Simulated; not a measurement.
# Ge3Pr3I3, r2SCAN: a self-consistent calculation at fixed positions

Program: an electronic-structure code (development build), plane waves with its own PAW datasets. The cell is a known structure type with other elements put in, then strained and with its atoms displaced. It was generated, and needn't be a real material.

## Input

Lengths are in Å, energies in eV and positions fractional. Keys for the starting density, mixing and convergence are left out.

```yaml
crystal:
  lattice:
    - [7.971598, 0.014106, 0.009692]
    - [-3.973583, 6.917101, -0.017891]
    - [0.005688, -0.00884, 4.863359]
  atoms:
    - { symbol: Ge, position: [0.010823, 0.015203, 0.989854] }
    - { symbol: Pr, position: [0.587227, 0.005625, 0.989802] }
    - { symbol: Pr, position: [0.414051, 0.417518, 0.991612] }
    - { symbol: Pr, position: [0.007207, 0.58394, 0.998375] }
    - { symbol: Ge, position: [0.329854, 0.661636, 0.494564] }
    - { symbol: Ge, position: [0.682433, 0.338389, 0.501879] }
    - { symbol: I, position: [0.243436, 0.998873, 0.508932] }
    - { symbol: I, position: [0.758655, 0.753668, 0.507667] }
    - { symbol: I, position: [0.998396, 0.247427, 0.50228] }
kpoints:
  mp_grid: { grid: [3, 3, 4], shift: [0.5, 0.5, 0.0] }
magnetization:
  spin_polarized: false
scf:
  occupations: { method: fermi_dirac, width: 0.0944 }
  lower_state_search: standard
hamiltonian:
  pseudopotentials: { kind: paw }
  xc: r2scan
basis:
  ecutwfc: 500
```

## Result

- Free energy: -56336.0509 eV per cell, -6259.5612 eV per atom (its zero depends on the PAW datasets)
- Energy extrapolated to zero smearing: -56335.5286 eV per cell
- Valence electrons: 132
- k-points at the start of the run: 19
- Spin: not polarised

Electrons near each atom are the smooth valence density's integral over a sphere (radii in Å: Ge 1.40, Pr 1.40, I 1.40). The spheres may overlap, only waves up to 11 Å⁻¹ are summed, and the values aren't ionic charges.

| Atom | Electrons |
|---|---|
| Ge 1 | 12.72 |
| Pr 2 | 10.30 |
| Pr 3 | 10.31 |
| Pr 4 | 10.31 |
| Ge 5 | 12.75 |
| Ge 6 | 12.75 |
| I 7 | 15.10 |
| I 8 | 15.10 |
| I 9 | 15.09 |

Long-wave Fourier components of the smooth valence density, as its integral over the cell times exp(-iG·r), in electrons:

| h k l | d, Å | Re | Im |
|---|---|---|---|
| 0 1 0 | 6.924 | 7.08 | -1.40 |
| 1 0 0 | 6.919 | 10.3 | -0.71 |
| 1 -1 0 | 6.898 | 6.96 | 0.93 |
| 0 0 1 | 4.863 | -25.8 | 3.27 |
| 1 1 0 | 4.001 | 12.7 | -11.2 |
| 1 -2 0 | 3.989 | 11.8 | -10.2 |
| 0 1 -1 | 3.987 | 4.17 | -3.02 |
| 2 -1 0 | 3.986 | 12.3 | 7.39 |
| 1 -1 1 | 3.982 | 4.98 | 1.97 |
| 1 0 1 | 3.979 | 1.81 | -1.21 |
| 1 0 -1 | 3.978 | 2.52 | -1.94 |
| 0 1 1 | 3.973 | 4.70 | 0.22 |
| 1 -1 -1 | 3.967 | 3.51 | -0.72 |
| 0 2 0 | 3.462 | 2.96 | -2.26 |

This state isn't known to be the ground state.
